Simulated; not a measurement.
# Cr2Be2Se2, a composed functional: a self-consistent calculation at fixed positions

Program: an electronic-structure code (development build), plane waves with its own PAW datasets. The cell is a known structure type with other elements put in, then strained and with its atoms displaced. It was generated, and needn't be a real material.

## Input

Lengths are in Å, energies in eV and positions fractional. Keys for the starting density, mixing and convergence are left out.

```yaml
crystal:
  lattice:
    - [3.630942, -0.023035, 0.081959]
    - [-1.83542, 3.37439, -0.156322]
    - [0.191982, -0.311976, 8.72683]
  atoms:
    - { symbol: Cr, position: [0.033745, 0.019939, 0.023223] }
    - { symbol: Cr, position: [0.01152, 0.014094, 0.491502] }
    - { symbol: Be, position: [0.337978, 0.632974, 0.739165] }
    - { symbol: Be, position: [0.665116, 0.310183, 0.238507] }
    - { symbol: Se, position: [0.311988, 0.634701, 0.239695] }
    - { symbol: Se, position: [0.621096, 0.279559, 0.769328] }
kpoints:
  mp_grid: { grid: [6, 5, 2], shift: [0.5, 0.5, 0.5] }
magnetization:
  spin_polarized: false
scf:
  occupations: { method: fermi_dirac }
  lower_state_search: "off"
hamiltonian:
  pseudopotentials: { kind: paw }
  xc: { exchange: r2scan, correlation: pbe }
basis:
  ecutwfc: 500
```

## Result

- Free energy: -17899.2859 eV per cell, -2983.2143 eV per atom (its zero depends on the PAW datasets)
- Energy extrapolated to zero smearing: -17899.1800 eV per cell
- Valence electrons: 64
- k-points at the start of the run: 30
- Spin: not polarised

Electrons near each atom are the smooth valence density's integral over a sphere (radii in Å: Cr 1.40, Be 1.31, Se 1.40). The spheres may overlap, only waves up to 11 Å⁻¹ are summed, and the values aren't ionic charges.

| Atom | Electrons |
|---|---|
| Cr 1 | 12.85 |
| Cr 2 | 12.72 |
| Be 3 | 2.03 |
| Be 4 | 2.20 |
| Se 5 | 15.31 |
| Se 6 | 15.24 |

Long-wave Fourier components of the smooth valence density, as its integral over the cell times exp(-iG·r), in electrons:

| h k l | d, Å | Re | Im |
|---|---|---|---|
| 0 0 1 | 8.705 | 2.68 | -2.72 |
| 0 0 2 | 4.352 | -5.56 | -0.98 |
| 0 1 0 | 3.357 | 9.27 | -5.16 |
| 0 1 -1 | 3.208 | -19.0 | -4.56 |
| 1 -1 0 | 3.205 | 7.73 | 0.06 |
| 1 0 0 | 3.179 | 6.02 | -5.44 |
| 1 -1 1 | 3.080 | 16.8 | -4.33 |
| 0 1 1 | 3.061 | 17.1 | 1.97 |
| 1 0 1 | 2.991 | -18.3 | -6.51 |
| 1 0 -1 | 2.980 | 15.4 | 4.60 |
| 1 -1 -1 | 2.940 | -18.7 | 1.22 |
| 0 0 3 | 2.901 | -6.61 | -4.91 |
| 0 1 -2 | 2.752 | 22.9 | 1.53 |
| 1 -1 2 | 2.675 | 29.8 | -3.64 |

This state isn't known to be the ground state.
